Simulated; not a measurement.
# Mo8S16Al2, PBEsol: a self-consistent calculation at fixed positions

Program: an electronic-structure code (development build), plane waves with its own PAW datasets. The cell is a slab in vacuum. It was generated, and needn't be a real material.

## Input

Lengths are in Å, energies in eV and positions fractional. Keys for the starting density, mixing and convergence are left out.

```yaml
crystal:
  lattice:
    - [6.710087, 0.0, 0.0]
    - [3.349563, -6.127434, 0.0]
    - [0.0, 0.0, 26.59927798]
  atoms:
    - { symbol: Mo, position: [0.705562, 0.704473, 0.48544708] }
    - { symbol: Mo, position: [0.907915, 0.079559, 0.67986898] }
    - { symbol: S, position: [0.712721, 0.676382, 0.33492139] }
    - { symbol: S, position: [0.982537, 0.036797, 0.53347684] }
    - { symbol: S, position: [0.859231, 0.806463, 0.42110091] }
    - { symbol: S, position: [0.165772, 0.196138, 0.62222596] }
    - { symbol: S, position: [0.699221, 0.12538, 0.32779089] }
    - { symbol: S, position: [0.990197, 0.493952, 0.53233403] }
    - { symbol: S, position: [0.136084, 0.718335, 0.33089743] }
    - { symbol: S, position: [0.408231, 0.076643, 0.52746503] }
    - { symbol: Al, position: [0.180459, 0.158301, 0.40754571] }
    - { symbol: Al, position: [0.444408, 0.498824, 0.60092198] }
    - { symbol: S, position: [0.171389, 0.172625, 0.31955755] }
    - { symbol: S, position: [0.472724, 0.540528, 0.52351482] }
    - { symbol: S, position: [0.33946, 0.80755, 0.43730497] }
    - { symbol: S, position: [0.61377, 0.210647, 0.63203359] }
    - { symbol: S, position: [0.82693, 0.36461, 0.43418878] }
    - { symbol: S, position: [0.121484, 0.750104, 0.63764908] }
    - { symbol: S, position: [0.289278, 0.357422, 0.43273924] }
    - { symbol: S, position: [0.655994, 0.721313, 0.6258722] }
    - { symbol: Mo, position: [0.497345, 0.497295, 0.37084342] }
    - { symbol: Mo, position: [0.819248, 0.859325, 0.56478766] }
    - { symbol: Mo, position: [0.700895, 0.119579, 0.47860331] }
    - { symbol: Mo, position: [0.958521, 0.487869, 0.68044245] }
    - { symbol: Mo, position: [0.101692, 0.720857, 0.49066211] }
    - { symbol: Mo, position: [0.393212, 0.075095, 0.67780255] }
kpoints:
  mp_grid: { grid: [3, 3, 1], shift: [0.5, 0.5, 0.0] }
magnetization:
  spin_polarized: false
scf:
  occupations: { method: fermi_dirac }
  lower_state_search: "off"
hamiltonian:
  pseudopotentials: { kind: paw }
  xc: pbesol
efield:
  axis: 3
  dipole_correction: true
basis:
  ecutwfc: 420
```

## Result

- Free energy: -54384.8297 eV per cell, -2091.7242 eV per atom (its zero depends on the PAW datasets)
- Energy extrapolated to zero smearing: -54384.5068 eV per cell
- Valence electrons: 214
- k-points at the start of the run: 5
- Spin: not polarised

Electrons near each atom are the smooth valence density's integral over a sphere (radii in Å: Mo 1.40, S 1.32, Al 1.40). The spheres may overlap, only waves up to 11 Å⁻¹ are summed, and the values aren't ionic charges.

| Atom | Electrons |
|---|---|
| Mo 1 | 13.16 |
| Mo 2 | 12.69 |
| S 3 | 4.96 |
| S 4 | 5.89 |
| S 5 | 5.53 |
| S 6 | 5.80 |
| S 7 | 4.92 |
| S 8 | 5.72 |
| S 9 | 5.01 |
| S 10 | 5.25 |
| Al 11 | 2.85 |
| Al 12 | 2.90 |
| S 13 | 4.95 |
| S 14 | 5.62 |
| S 15 | 5.53 |
| S 16 | 5.88 |
| S 17 | 5.52 |
| S 18 | 5.48 |
| S 19 | 5.56 |
| S 20 | 5.45 |
| Mo 21 | 12.37 |
| Mo 22 | 13.13 |
| Mo 23 | 12.82 |
| Mo 24 | 12.42 |
| Mo 25 | 13.30 |
| Mo 26 | 12.90 |

Long-wave Fourier components of the smooth valence density, as its integral over the cell times exp(-iG·r), in electrons:

| h k l | d, Å | Re | Im |
|---|---|---|---|
| 0 0 1 | 26.599 | -159 | 19.9 |
| 0 0 2 | 13.300 | 46.9 | -14.9 |
| 0 0 3 | 8.866 | 20.9 | -9.57 |
| 0 0 4 | 6.650 | -5.39 | 26.0 |
| 0 1 0 | 6.127 | 8.31 | 11.3 |
| 0 1 1 | 5.971 | 4.17 | 0.36 |
| 0 1 -1 | 5.971 | -13.2 | -34.2 |
| 1 0 0 | 5.888 | 11.7 | 23.3 |
| 1 1 0 | 5.883 | -6.35 | 19.0 |
| 1 0 1 | 5.749 | -9.40 | -4.14 |
| 1 0 -1 | 5.749 | -3.23 | -37.9 |
| 1 1 1 | 5.745 | 4.40 | -37.3 |
| 1 1 -1 | 5.745 | 1.10 | -2.43 |
| 0 1 2 | 5.565 | -7.20 | 3.86 |

This state isn't known to be the ground state.
